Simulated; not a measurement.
# AlVO4, a composed functional: a self-consistent calculation at fixed positions

Program: an electronic-structure code (development build), plane waves with its own PAW datasets. The cell is a known structure type with other elements put in, at an estimated volume. It was generated, and needn't be a real material.

## Input

Lengths are in Å, energies in eV and positions fractional. Keys for the starting density, mixing and convergence are left out.

```yaml
crystal:
  lattice:
    - [-2.34358214, 2.34358214, 3.18920506]
    - [2.34358214, -2.34358214, 3.18920506]
    - [2.34358214, 2.34358214, -3.18920506]
  atoms:
    - { symbol: Al, position: [0.0, 0.0, 0.0] }
    - { symbol: V, position: [0.25, 0.75, 0.5], spin: 2.0 }
    - { symbol: O, position: [0.368, 0.3899, 0.4979] }
    - { symbol: O, position: [0.6101, 0.108, 0.9781] }
    - { symbol: O, position: [0.892, 0.8701, 0.5021] }
    - { symbol: O, position: [0.1299, 0.632, 0.0219] }
kpoints:
  mp_grid: { grid: [3, 3, 3], shift: [0, 0, 0] }
magnetization:
  spin_polarized: true
scf:
  occupations: { method: fermi_dirac }
hamiltonian:
  pseudopotentials: { kind: paw }
  xc:
    exchange: hjs_pbesol
    correlation: pbesol
    exx: { coeff: 0.151, omega: 0.279 }
basis:
  ecutwfc: 420
```

## Result

The hybrid ran on the mesh above. Its free energy and density were then corrected to a 5×5×5 mesh, by adding the change that a PBEsol run showed between the two meshes.

- Free energy: -5667.3801 eV per cell, -944.5634 eV per atom (its zero depends on the PAW datasets)
- Valence electrons: 40
- k-points at the start of the run: 6
- Spin: collinear, with every site's spin moment under 0.01 μB

Electrons near each atom are the smooth valence density's integral over a sphere (radii in Å: Al 1.40, V 1.40, O 0.95). The spheres may overlap, only waves up to 11 Å⁻¹ are summed, and the values aren't ionic charges.

| Atom | Electrons |
|---|---|
| Al 1 | 3.50 |
| V 2 | 14.24 |
| O 3 | 5.72 |
| O 4 | 5.72 |
| O 5 | 5.72 |
| O 6 | 5.72 |

Long-wave Fourier components of the smooth valence density, as the integral over the cell of the density times exp(-iG·r), in electrons:

| h k l | d, Å | Re | Im |
|---|---|---|---|
| 0 1 0 | 3.777 | 0.91 | 10.3 |
| 0 1 -1 | 3.777 | 0.91 | -10.3 |
| 1 0 0 | 3.777 | 0.91 | -10.3 |
| 1 0 -1 | 3.777 | 0.91 | 10.3 |
| 0 0 1 | 3.314 | -8.13 | 0.00 |
| 1 -1 0 | 3.314 | -8.13 | 0.00 |
| 1 1 -1 | 3.189 | -9.10 | 0.00 |
| 1 -1 1 | 2.344 | -7.75 | 0.00 |
| 1 -1 -1 | 2.344 | -7.75 | 0.00 |
| 0 2 -1 | 2.298 | 6.64 | -14.3 |
| 1 1 0 | 2.298 | 6.64 | 14.3 |
| 1 1 -2 | 2.298 | 6.64 | 14.3 |
| 2 0 -1 | 2.298 | 6.64 | -14.3 |
| 0 1 1 | 1.991 | 1.09 | -4.68 |

This state isn't known to be the ground state. A hybrid can settle in a wrong state on a partly filled d or f shell, so these values are doubtful.
